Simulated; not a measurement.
# Ru3Hf4, RPBE: a self-consistent calculation at fixed positions

Program: an electronic-structure code (development build), plane waves with its own PAW datasets. The cell is a crystal's, with a point defect. It was generated, and needn't be a real material.

## Input

Lengths are in Å, energies in eV and positions fractional. Keys for the starting density, mixing and convergence are left out.

```yaml
crystal:
  lattice:
    - [6.397163, -0.045713, -0.02822]
    - [-0.045713, 6.538564, -0.115944]
    - [-0.01411, -0.057972, 3.208461]
  atoms:
    - { symbol: Ru, position: [0.241631, 0.719487, 0.529119] }
    - { symbol: Ru, position: [0.751662, 0.238217, 0.540296] }
    - { symbol: Ru, position: [0.745032, 0.790596, 0.422] }
    - { symbol: Hf, position: [0.998016, 0.030753, 0.009565] }
    - { symbol: Hf, position: [0.003825, 0.492828, 0.988332] }
    - { symbol: Hf, position: [0.504719, 0.979595, 0.99223] }
    - { symbol: Hf, position: [0.499186, 0.518621, 0.954355] }
kpoints:
  mp_grid: { grid: [3, 3, 6], shift: [0.0, 0.0, 0.5] }
magnetization:
  spin_polarized: false
scf:
  occupations: { method: methfessel_paxton, width: 0.1458 }
  lower_state_search: "off"
hamiltonian:
  pseudopotentials: { kind: paw }
  xc: rpbe
basis:
  ecutwfc: 420
```

## Result

- Free energy: -80594.7918 eV per cell, -11513.5417 eV per atom (its zero depends on the PAW datasets)
- Energy extrapolated to zero smearing: -80594.7903 eV per cell
- Valence electrons: 152
- k-points at the start of the run: 27
- Spin: not polarised

Electrons near each atom are the smooth valence density's integral over a sphere (radii in Å: Ru 1.40, Hf 1.40). The spheres may overlap, only waves up to 11 Å⁻¹ are summed, and the values aren't ionic charges.

| Atom | Electrons |
|---|---|
| Ru 1 | 15.40 |
| Ru 2 | 15.40 |
| Ru 3 | 15.45 |
| Hf 4 | 24.14 |
| Hf 5 | 24.12 |
| Hf 6 | 24.26 |
| Hf 7 | 24.12 |

Long-wave Fourier components of the smooth valence density, as its integral over the cell times exp(-iG·r), in electrons:

| h k l | d, Å | Re | Im |
|---|---|---|---|
| 0 1 0 | 6.535 | 1.48 | 13.8 |
| 1 0 0 | 6.396 | 0.45 | 14.6 |
| 1 -1 0 | 4.604 | -13.5 | 18.5 |
| 1 1 0 | 4.539 | 12.3 | -2.02 |
| 0 2 0 | 3.267 | 41.7 | -5.22 |
| 0 0 1 | 3.207 | 42.4 | 5.89 |
| 2 0 0 | 3.198 | 41.6 | -2.76 |
| 1 -2 0 | 2.927 | 6.24 | -2.97 |
| 0 1 -1 | 2.921 | -4.83 | -0.32 |
| 1 2 0 | 2.893 | -7.34 | -14.1 |
| 2 -1 0 | 2.889 | -3.56 | 8.75 |
| 1 0 -1 | 2.877 | -3.53 | -2.53 |
| 2 1 0 | 2.857 | 0.40 | -8.43 |
| 1 0 1 | 2.856 | 4.13 | -12.7 |

This state isn't known to be the ground state.
